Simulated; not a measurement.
# Tb2O6Au2, r2SCAN: a self-consistent calculation at fixed positions

Program: an electronic-structure code (development build), plane waves with its own PAW datasets. The cell is a known structure type with other elements put in, at an estimated volume. It was generated, and needn't be a real material.

## Input

Lengths are in Å, energies in eV and positions fractional. Keys for the starting density, mixing and convergence are left out.

```yaml
crystal:
  lattice:
    - [5.757009, 0.0, 0.0]
    - [-2.878505, 4.985721, 0.0]
    - [0.0, -3.323811, 4.761287]
  atoms:
    - { symbol: Tb, position: [0.0, 0.0, 0.0] }
    - { symbol: Tb, position: [0.5, 0.0, 0.5] }
    - { symbol: O, position: [0.8108, 0.5117, 0.753] }
    - { symbol: O, position: [0.2413, 0.0521, 0.753] }
    - { symbol: O, position: [0.7009, 0.9422, 0.753] }
    - { symbol: O, position: [0.7413, 0.9422, 0.253] }
    - { symbol: O, position: [0.2009, 0.5117, 0.253] }
    - { symbol: O, position: [0.3108, 0.0521, 0.253] }
    - { symbol: Au, position: [0.2492, 0.4984, 0.7476] }
    - { symbol: Au, position: [0.7492, 0.4984, 0.2476] }
kpoints:
  mp_grid: { grid: [4, 5, 4], shift: [0.5, 0.5, 0.0] }
magnetization:
  spin_polarized: false
scf:
  occupations: { method: fermi_dirac, width: 0.0596 }
  lower_state_search: standard
hamiltonian:
  pseudopotentials: { kind: paw }
  xc: r2scan
total_charge: -1
basis:
  ecutwfc: 500
```

## Result

- Free energy: -49625.4161 eV per cell, -4962.5416 eV per atom (its zero depends on the PAW datasets)
- Energy extrapolated to zero smearing: -49625.3467 eV per cell
- Valence electrons: 113
- k-points at the start of the run: 40
- Spin: not polarised

Electrons near each atom are the smooth valence density's integral over a sphere (radii in Å: Tb 1.40, O 0.95, Au 1.40). The spheres may overlap, only waves up to 11 Å⁻¹ are summed, and the values aren't ionic charges.

| Atom | Electrons |
|---|---|
| Tb 1 | 17.67 |
| Tb 2 | 17.69 |
| O 3 | 5.70 |
| O 4 | 5.69 |
| O 5 | 5.69 |
| O 6 | 5.69 |
| O 7 | 5.70 |
| O 8 | 5.69 |
| Au 9 | 17.56 |
| Au 10 | 17.56 |

Long-wave Fourier components of the smooth valence density, as its integral over the cell times exp(-iG·r), in electrons:

| h k l | d, Å | Re | Im |
|---|---|---|---|
| 0 1 0 | 4.088 | 8.34 | 0.83 |
| 1 -1 1 | 4.088 | 8.34 | 0.83 |
| 1 0 -1 | 4.088 | 8.34 | -0.83 |
| 0 1 -2 | 2.903 | 37.5 | -1.71 |
| 1 0 1 | 2.903 | 37.5 | 1.71 |
| 1 -1 -1 | 2.903 | 37.5 | -1.71 |
| 1 1 -1 | 2.878 | 35.4 | 0.00 |
| 1 -2 1 | 2.878 | 35.4 | 0.00 |
| 2 -1 0 | 2.878 | 35.4 | 0.00 |
| 1 1 0 | 2.463 | -10.1 | 0.21 |
| 1 -2 0 | 2.463 | 10.1 | 0.20 |
| 1 1 -2 | 2.463 | 10.1 | 0.20 |
| 1 -2 2 | 2.463 | -10.1 | 0.21 |
| 2 -1 1 | 2.463 | 10.1 | -0.20 |

This state isn't known to be the ground state.
